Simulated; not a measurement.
# Eu3Ga4Si4, r2SCAN: a self-consistent calculation at fixed positions

Program: an electronic-structure code (development build), plane waves with its own PAW datasets. The cell is a crystal's, with a point defect. It was generated, and needn't be a real material.

## Input

Lengths are in Å, energies in eV and positions fractional. Keys for the starting density, mixing and convergence are left out.

```yaml
crystal:
  lattice:
    - [2.153359, 3.74384, -0.015817]
    - [-2.077457, 3.700019, 0.005186]
    - [-0.08885, -0.025964, 17.928647]
  atoms:
    - { symbol: Eu, position: [0.013502, 0.946806, 0.996231] }
    - { symbol: Eu, position: [0.949328, 0.067331, 0.252045] }
    - { symbol: Eu, position: [0.017295, 0.957838, 0.750407] }
    - { symbol: Ga, position: [0.669505, 0.674374, 0.138415] }
    - { symbol: Ga, position: [0.364697, 0.343973, 0.634577] }
    - { symbol: Ga, position: [0.71991, 0.654339, 0.354823] }
    - { symbol: Ga, position: [0.338069, 0.347606, 0.852869] }
    - { symbol: Si, position: [0.369897, 0.331901, 0.107306] }
    - { symbol: Si, position: [0.702317, 0.657512, 0.620627] }
    - { symbol: Si, position: [0.351627, 0.342177, 0.378631] }
    - { symbol: Si, position: [0.652258, 0.701452, 0.888999] }
kpoints:
  mp_grid: { grid: [5, 5, 1], shift: [0.5, 0.0, 0.5] }
magnetization:
  spin_polarized: false
scf:
  occupations: { method: gaussian, width: 0.0975 }
  lower_state_search: standard
hamiltonian:
  pseudopotentials: { kind: paw }
  xc: r2scan
basis:
  ecutwfc: 500
```

## Result

- Free energy: -44039.1252 eV per cell, -4003.5568 eV per atom (its zero depends on the PAW datasets)
- Energy extrapolated to zero smearing: -44039.0817 eV per cell
- Valence electrons: 119
- k-points at the start of the run: 13
- Spin: not polarised

Electrons near each atom are the smooth valence density's integral over a sphere (radii in Å: Eu 1.40, Ga 1.40, Si 1.40). The spheres may overlap, only waves up to 11 Å⁻¹ are summed, and the values aren't ionic charges.

| Atom | Electrons |
|---|---|
| Eu 1 | 14.68 |
| Eu 2 | 14.71 |
| Eu 3 | 14.68 |
| Ga 4 | 12.16 |
| Ga 5 | 12.10 |
| Ga 6 | 12.15 |
| Ga 7 | 12.19 |
| Si 8 | 3.28 |
| Si 9 | 3.20 |
| Si 10 | 3.17 |
| Si 11 | 3.30 |

Long-wave Fourier components of the smooth valence density, as its integral over the cell times exp(-iG·r), in electrons:

| h k l | d, Å | Re | Im |
|---|---|---|---|
| 0 0 1 | 17.928 | 16.5 | 0.34 |
| 0 0 2 | 8.964 | -23.9 | 0.66 |
| 0 0 3 | 5.976 | 15.0 | 1.25 |
| 0 0 4 | 4.482 | -9.91 | -4.64 |
| 1 1 0 | 3.721 | 10.6 | 7.47 |
| 1 0 0 | 3.710 | 10.6 | 4.40 |
| 1 1 -1 | 3.646 | 36.4 | -3.29 |
| 0 1 0 | 3.646 | 6.56 | 2.85 |
| 1 1 1 | 3.642 | -15.0 | 5.22 |
| 1 0 -1 | 3.641 | -18.4 | 1.15 |
| 1 0 1 | 3.626 | 37.5 | -4.34 |
| 0 0 5 | 3.586 | 11.4 | 1.59 |
| 0 1 1 | 3.577 | 25.8 | 5.30 |
| 0 1 -1 | 3.567 | -3.40 | 4.81 |

This state isn't known to be the ground state.
